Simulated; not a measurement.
# Pt6Eu2P2, PBE: a self-consistent calculation at fixed positions

Program: an electronic-structure code (development build), plane waves with its own PAW datasets. The cell is strained, with displaced atoms. It was generated, and needn't be a real material.

## Input

Lengths are in Å, energies in eV and positions fractional. Keys for the starting density, mixing and convergence are left out.

```yaml
crystal:
  lattice:
    - [5.846571, 0.140848, -0.081031]
    - [0.140848, 5.954835, -0.046378]
    - [-0.076466, -0.043765, 5.389865]
  atoms:
    - { symbol: Pt, position: [0.002303, 0.535954, 0.189043] }
    - { symbol: Pt, position: [0.569292, 0.00291, 0.865188] }
    - { symbol: Pt, position: [0.230678, 0.288243, 0.467102] }
    - { symbol: Pt, position: [0.234548, 0.74597, 0.510254] }
    - { symbol: Pt, position: [0.782519, 0.705812, 0.550424] }
    - { symbol: Pt, position: [0.752516, 0.274505, 0.478145] }
    - { symbol: Eu, position: [0.99812, 0.964087, 0.994299] }
    - { symbol: Eu, position: [0.513852, 0.499917, 0.917881] }
    - { symbol: P, position: [0.991728, 0.494333, 0.736619] }
    - { symbol: P, position: [0.545427, 0.029441, 0.260638] }
kpoints:
  mp_grid: { grid: [3, 3, 4], shift: [0.5, 0.0, 0.5] }
magnetization:
  spin_polarized: false
scf:
  occupations: { method: fermi_dirac }
  lower_state_search: "off"
hamiltonian:
  pseudopotentials: { kind: paw }
  xc: pbe
basis:
  ecutwfc: 420
```

## Result

- Free energy: -94174.0137 eV per cell, -9417.4014 eV per atom (its zero depends on the PAW datasets)
- Energy extrapolated to zero smearing: -94173.1080 eV per cell
- Valence electrons: 152
- k-points at the start of the run: 18
- Spin: not polarised

Electrons near each atom are the smooth valence density's integral over a sphere (radii in Å: Pt 1.40, Eu 1.40, P 1.39). The spheres may overlap, only waves up to 11 Å⁻¹ are summed, and the values aren't ionic charges.

| Atom | Electrons |
|---|---|
| Pt 1 | 17.37 |
| Pt 2 | 17.29 |
| Pt 3 | 17.12 |
| Pt 4 | 17.03 |
| Pt 5 | 17.57 |
| Pt 6 | 17.25 |
| Eu 7 | 14.86 |
| Eu 8 | 14.78 |
| P 9 | 6.01 |
| P 10 | 5.14 |

Long-wave Fourier components of the smooth valence density, as its integral over the cell times exp(-iG·r), in electrons:

| h k l | d, Å | Re | Im |
|---|---|---|---|
| 0 1 0 | 5.949 | -10.9 | 5.62 |
| 1 0 0 | 5.840 | 8.46 | 8.91 |
| 0 0 1 | 5.388 | -18.6 | 5.13 |
| 1 1 0 | 4.270 | -7.31 | 12.4 |
| 1 -1 0 | 4.072 | -9.71 | -5.09 |
| 0 1 -1 | 4.024 | 21.3 | -6.99 |
| 1 0 -1 | 4.015 | 1.27 | 26.4 |
| 0 1 1 | 3.964 | 7.32 | 14.9 |
| 1 0 1 | 3.907 | -15.4 | -15.5 |
| 1 1 -1 | 3.398 | 7.04 | 0.33 |
| 1 1 1 | 3.297 | 7.76 | 12.0 |
| 1 -1 -1 | 3.263 | 13.0 | -7.13 |
| 1 -1 1 | 3.235 | 7.65 | 12.6 |
| 0 2 0 | 2.975 | 2.10 | 0.51 |

This state isn't known to be the ground state.
